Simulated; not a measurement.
# S8O8, RPBE: a self-consistent calculation at fixed positions

Program: an electronic-structure code (development build), plane waves with its own PAW datasets. The cell is a known structure type with other elements put in, then strained and with its atoms displaced. It was generated, and needn't be a real material.

## Input

Lengths are in Å, energies in eV and positions fractional. Keys for the starting density, mixing and convergence are left out.

```yaml
crystal:
  lattice:
    - [4.559964, 4.025747, 0.029958]
    - [4.441908, -3.898244, 0.077689]
    - [1.673301, 0.070052, -7.549573]
  atoms:
    - { symbol: S, position: [0.546292, 0.46195, 0.246597] }
    - { symbol: S, position: [0.458808, 0.540514, 0.743932] }
    - { symbol: O, position: [0.537154, 0.759622, 0.129209] }
    - { symbol: O, position: [0.236736, 0.465117, 0.37382] }
    - { symbol: O, position: [0.474742, 0.240207, 0.866087] }
    - { symbol: O, position: [0.762937, 0.538599, 0.628584] }
    - { symbol: S, position: [0.056077, 0.95113, 0.247827] }
    - { symbol: S, position: [0.951598, 0.051523, 0.74683] }
    - { symbol: S, position: [0.489884, 0.904837, 0.336384] }
    - { symbol: S, position: [0.099632, 0.511976, 0.165231] }
    - { symbol: S, position: [0.509034, 0.096911, 0.666894] }
    - { symbol: S, position: [0.904045, 0.488214, 0.831468] }
    - { symbol: O, position: [0.201462, 0.79279, 0.435042] }
    - { symbol: O, position: [0.202121, 0.79898, 0.067998] }
    - { symbol: O, position: [0.794996, 0.196531, 0.567922] }
    - { symbol: O, position: [0.793303, 0.198279, 0.934819] }
kpoints:
  mp_grid: { grid: [3, 3, 3], shift: [0.5, 0.0, 0.0] }
magnetization:
  spin_polarized: false
scf:
  occupations: { method: fermi_dirac, width: 0.0132 }
  lower_state_search: "off"
hamiltonian:
  pseudopotentials: { kind: paw }
  xc: rpbe
basis:
  ecutwfc: 420
```

## Result

- Free energy: -11770.6008 eV per cell, -735.6626 eV per atom (its zero depends on the PAW datasets)
- Energy extrapolated to zero smearing: -11770.5990 eV per cell
- Valence electrons: 96
- k-points at the start of the run: 14
- Spin: not polarised

Electrons near each atom are the smooth valence density's integral over a sphere (radii in Å: S 1.32, O 0.95). The spheres may overlap, only waves up to 11 Å⁻¹ are summed, and the values aren't ionic charges.

| Atom | Electrons |
|---|---|
| S 1 | 5.19 |
| S 2 | 5.22 |
| O 3 | 5.49 |
| O 4 | 5.44 |
| O 5 | 5.51 |
| O 6 | 5.47 |
| S 7 | 5.35 |
| S 8 | 5.32 |
| S 9 | 5.20 |
| S 10 | 5.24 |
| S 11 | 5.32 |
| S 12 | 5.22 |
| O 13 | 5.46 |
| O 14 | 5.53 |
| O 15 | 5.50 |
| O 16 | 5.49 |

Long-wave Fourier components of the smooth valence density, as its integral over the cell times exp(-iG·r), in electrons:

| h k l | d, Å | Re | Im |
|---|---|---|---|
| 0 0 1 | 7.569 | -0.45 | 0.27 |
| 1 0 0 | 5.967 | -5.54 | 0.30 |
| 0 1 0 | 5.816 | -5.23 | 0.23 |
| 1 0 1 | 5.064 | -19.4 | 0.19 |
| 0 1 1 | 4.920 | 19.5 | -0.01 |
| 1 1 0 | 4.405 | 17.7 | 0.47 |
| 1 0 -1 | 4.382 | 18.0 | 0.57 |
| 0 1 -1 | 4.355 | -17.8 | -0.23 |
| 1 1 1 | 4.198 | -0.12 | -0.14 |
| 1 -1 0 | 3.961 | -13.4 | -0.02 |
| 0 0 2 | 3.784 | -7.92 | -0.88 |
| 1 -1 1 | 3.527 | 7.43 | -0.36 |
| 1 1 -1 | 3.508 | 0.94 | -0.27 |
| 1 -1 -1 | 3.491 | -7.64 | -0.13 |

This state isn't known to be the ground state.
